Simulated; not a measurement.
# NaO2Cu, HSE06: a self-consistent calculation at fixed positions

Program: an electronic-structure code (development build), plane waves with its own PAW datasets. The cell matches entry 1529687 of the Crystallography Open Database, at 0.991 times its volume per atom.

## Input

Lengths are in Å, energies in eV and positions fractional. Keys for the starting density, mixing and convergence are left out.

```yaml
crystal:
  lattice:
    - [0.0, 2.739079, 0.0]
    - [3.165982, -1.369539, 0.0]
    - [-0.053617, 1.369539, -5.227888]
  atoms:
    - { symbol: Na, position: [0.5, 0.5, 0.5] }
    - { symbol: O, position: [0.3334, 0.8895, 0.2227] }
    - { symbol: O, position: [0.6666, 0.1105, 0.7773] }
    - { symbol: Cu, position: [0.0, 0.0, 0.0], spin: 1.0 }
kpoints:
  mp_grid: { grid: [4, 3, 2], shift: [0, 0, 0] }
magnetization:
  spin_polarized: true
scf:
  occupations: { method: methfessel_paxton, width: 0.0176 }
hamiltonian:
  pseudopotentials: { kind: paw }
  xc: hse06
basis:
  ecutwfc: 420
```

## Result

The hybrid ran on the mesh above. Its free energy and density were then corrected to a 7×6×4 mesh, by adding the change that a PBE run showed between the two meshes.

- Free energy: -9243.8750 eV per cell, -2310.9687 eV per atom (its zero depends on the PAW datasets)
- Valence electrons: 40
- k-points at the start of the run: 14
- Spin: collinear, with every site's spin moment under 0.01 μB

Electrons near each atom are the smooth valence density's integral over a sphere (radii in Å: Na 1.40, O 0.95, Cu 1.40). The spheres may overlap, only waves up to 11 Å⁻¹ are summed, and the values aren't ionic charges.

| Atom | Electrons |
|---|---|
| Na 1 | 8.44 |
| O 2 | 5.69 |
| O 3 | 5.69 |
| Cu 4 | 19.83 |

Long-wave Fourier components of the smooth valence density, as its integral over the cell times exp(-iG·r), in electrons:

| h k l | d, Å | Re | Im |
|---|---|---|---|
| 0 0 1 | 5.228 | 11.0 | 0.00 |
| 0 1 0 | 3.166 | 15.0 | 0.00 |
| 0 1 -1 | 2.720 | 15.9 | 0.00 |
| 0 1 1 | 2.696 | 26.3 | 0.00 |
| 0 0 2 | 2.614 | 12.0 | 0.00 |
| 1 0 0 | 2.446 | 3.06 | 0.00 |
| 1 -1 1 | 2.446 | 3.07 | 0.00 |
| 1 0 1 | 2.442 | 11.9 | 0.00 |
| 1 -1 0 | 2.442 | 11.8 | 0.00 |
| 1 0 -1 | 2.043 | 21.8 | 0.00 |
| 1 -1 2 | 2.043 | 21.8 | 0.00 |
| 1 0 2 | 2.035 | 7.24 | 0.00 |
| 1 -1 -1 | 2.035 | 7.24 | 0.00 |
| 0 1 -2 | 2.026 | 0.36 | 0.00 |

This state isn't known to be the ground state.
